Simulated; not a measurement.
# O16W4Mn4, a composed functional: a self-consistent calculation at fixed positions

Program: an electronic-structure code (development build), plane waves with its own PAW datasets. The cell is disordered. It was generated, and needn't be a real material.

## Input

Lengths are in Å, energies in eV and positions fractional. Keys for the starting density, mixing and convergence are left out.

```yaml
crystal:
  lattice:
    - [6.194857, -1.179393, -0.278071]
    - [1.687723, 6.31741, -0.408219]
    - [-0.009268, -0.487317, 7.015846]
  atoms:
    - { symbol: O, position: [0.139184, 0.620767, 0.275624] }
    - { symbol: O, position: [0.467611, 0.96053, 0.516312] }
    - { symbol: O, position: [0.605399, 0.957285, 0.934452] }
    - { symbol: O, position: [0.422197, 0.758006, 0.946221] }
    - { symbol: O, position: [0.793301, 0.104379, 0.834652] }
    - { symbol: O, position: [0.982862, 0.286118, 0.925987] }
    - { symbol: O, position: [0.036269, 0.031004, 0.993182] }
    - { symbol: O, position: [0.872096, 0.535072, 0.277976] }
    - { symbol: O, position: [0.499416, 0.82092, 0.719889] }
    - { symbol: O, position: [0.763131, 0.157848, 0.590681] }
    - { symbol: O, position: [0.844596, 0.397812, 0.72184] }
    - { symbol: O, position: [0.228531, 0.343669, 0.059962] }
    - { symbol: O, position: [0.385204, 0.69461, 0.188936] }
    - { symbol: O, position: [0.55024, 0.181216, 0.417884] }
    - { symbol: O, position: [0.202251, 0.77268, 0.652312] }
    - { symbol: O, position: [0.14708, 0.86734, 0.423504] }
    - { symbol: W, position: [0.805164, 0.939591, 0.234925] }
    - { symbol: W, position: [0.072301, 0.278295, 0.449268] }
    - { symbol: W, position: [0.588084, 0.415247, 0.978479] }
    - { symbol: W, position: [0.062033, 0.646189, 0.934985] }
    - { symbol: Mn, position: [0.351657, 0.041133, 0.163923] }
    - { symbol: Mn, position: [0.838582, 0.813226, 0.615763] }
    - { symbol: Mn, position: [0.450013, 0.504472, 0.560011] }
    - { symbol: Mn, position: [0.277735, 0.111908, 0.78333] }
kpoints:
  mp_grid: { grid: [3, 3, 3], shift: [0.5, 0.5, 0.0] }
magnetization:
  spin_polarized: false
scf:
  occupations: { method: fermi_dirac }
  lower_state_search: "off"
hamiltonian:
  pseudopotentials: { kind: paw }
  xc: { exchange: rpbe, correlation: lyp }
basis:
  ecutwfc: 420
```

## Result

- Free energy: -66207.8210 eV per cell, -2758.6592 eV per atom (its zero depends on the PAW datasets)
- Energy extrapolated to zero smearing: -66207.2602 eV per cell
- Valence electrons: 212
- k-points at the start of the run: 14
- Spin: not polarised

Electrons near each atom are the smooth valence density's integral over a sphere (radii in Å: O 0.95, W 1.40, Mn 1.40). The spheres may overlap, only waves up to 11 Å⁻¹ are summed, and the values aren't ionic charges.

| Atom | Electrons |
|---|---|
| O 1 | 5.38 |
| O 2 | 5.40 |
| O 3 | 5.47 |
| O 4 | 5.49 |
| O 5 | 5.46 |
| O 6 | 5.47 |
| O 7 | 5.50 |
| O 8 | 5.41 |
| O 9 | 5.50 |
| O 10 | 5.45 |
| O 11 | 5.47 |
| O 12 | 5.49 |
| O 13 | 5.45 |
| O 14 | 5.45 |
| O 15 | 5.47 |
| O 16 | 5.38 |
| W 17 | 11.81 |
| W 18 | 11.79 |
| W 19 | 11.72 |
| W 20 | 11.81 |
| Mn 21 | 14.17 |
| Mn 22 | 14.02 |
| Mn 23 | 13.90 |
| Mn 24 | 14.07 |

Long-wave Fourier components of the smooth valence density, as its integral over the cell times exp(-iG·r), in electrons:

| h k l | d, Å | Re | Im |
|---|---|---|---|
| 0 0 1 | 6.972 | 3.46 | 13.7 |
| 0 1 0 | 6.480 | 19.8 | 2.54 |
| 1 0 0 | 6.293 | -1.30 | -12.3 |
| 0 1 -1 | 5.080 | -0.91 | -3.45 |
| 1 0 -1 | 4.725 | 7.09 | -4.90 |
| 1 1 0 | 4.686 | -4.37 | 0.63 |
| 1 0 1 | 4.619 | -7.74 | -10.3 |
| 0 1 1 | 4.471 | 2.83 | -4.26 |
| 1 -1 0 | 4.360 | -4.26 | 0.78 |
| 1 1 -1 | 4.102 | -11.3 | -15.4 |
| 1 -1 1 | 3.819 | -8.42 | -0.43 |
| 1 1 1 | 3.706 | 3.39 | -2.41 |
| 1 -1 -1 | 3.586 | -5.89 | -9.43 |
| 0 0 2 | 3.486 | 10.5 | -6.41 |

This state isn't known to be the ground state.
